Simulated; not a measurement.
# CuF, PBE: a self-consistent calculation at fixed positions

Program: an electronic-structure code (development build), plane waves with its own PAW datasets. The cell is a known structure type with other elements put in, at an estimated volume. It was generated, and needn't be a real material.

## Input

Lengths are in Å, energies in eV and positions fractional. Keys for the starting density, mixing and convergence are left out.

```yaml
crystal:
  lattice:
    - [0.0, 2.01311363, 2.01311363]
    - [2.01311363, 0.0, 2.01311363]
    - [2.01311363, 2.01311363, 0.0]
  atoms:
    - { symbol: Cu, position: [0.5, 0.5, 0.5], spin: 1, spin_axis: [1.0, 0.0, 0.0] }
    - { symbol: F, position: [0.0, 0.0, 0.0] }
kpoints:
  mp_grid: { grid: [8, 8, 8], shift: [0.0, 0.0, 0.0] }
magnetization:
  noncollinear: true
  spin_orbit: false
  spin_spiral: { q: [0.5, 0.0, 0.0] }
scf:
  occupations: { method: fermi_dirac, width: 0.1088 }
hamiltonian:
  pseudopotentials: { kind: paw }
  xc: pbe
basis:
  ecutwfc: 420
```

## Result

- Free energy: -7430.9483 eV per cell, -3715.4742 eV per atom (its zero depends on the PAW datasets)
- Energy extrapolated to zero smearing: -7430.9365 eV per cell
- Valence electrons: 26
- k-points at the start of the run: 65
- Spin: spinor wavefunctions, with every site's spin moment under 0.01 μB

Electrons near each atom are the smooth valence density's integral over a sphere (radii in Å: Cu 1.40, F 0.96). The spheres may overlap, only waves up to 11 Å⁻¹ are summed, and the values aren't ionic charges.

| Atom | Electrons |
|---|---|
| Cu 1 | 19.14 |
| F 2 | 6.87 |

Long-wave Fourier components of the smooth valence density, as the integral over the cell of the density times exp(-iG·r), in electrons:

| h k l | d, Å | Re | Im |
|---|---|---|---|
| 0 0 1 | 2.325 | -8.25 | 0.00 |
| 0 1 0 | 2.325 | -8.25 | 0.00 |
| 1 0 0 | 2.325 | -8.25 | 0.00 |
| 1 1 1 | 2.325 | -8.25 | 0.00 |
| 0 1 1 | 2.013 | 15.6 | 0.00 |
| 1 0 1 | 2.013 | 15.6 | 0.00 |
| 1 1 0 | 2.013 | 15.6 | 0.00 |
| 0 1 -1 | 1.423 | 10.6 | 0.00 |
| 1 0 -1 | 1.423 | 10.6 | 0.00 |
| 1 1 2 | 1.423 | 10.6 | 0.00 |
| 1 2 1 | 1.423 | 10.6 | 0.00 |
| 1 -1 0 | 1.423 | 10.6 | 0.00 |
| 2 1 1 | 1.423 | 10.6 | 0.00 |
| 0 1 2 | 1.214 | -4.73 | 0.00 |

This state isn't known to be the ground state.
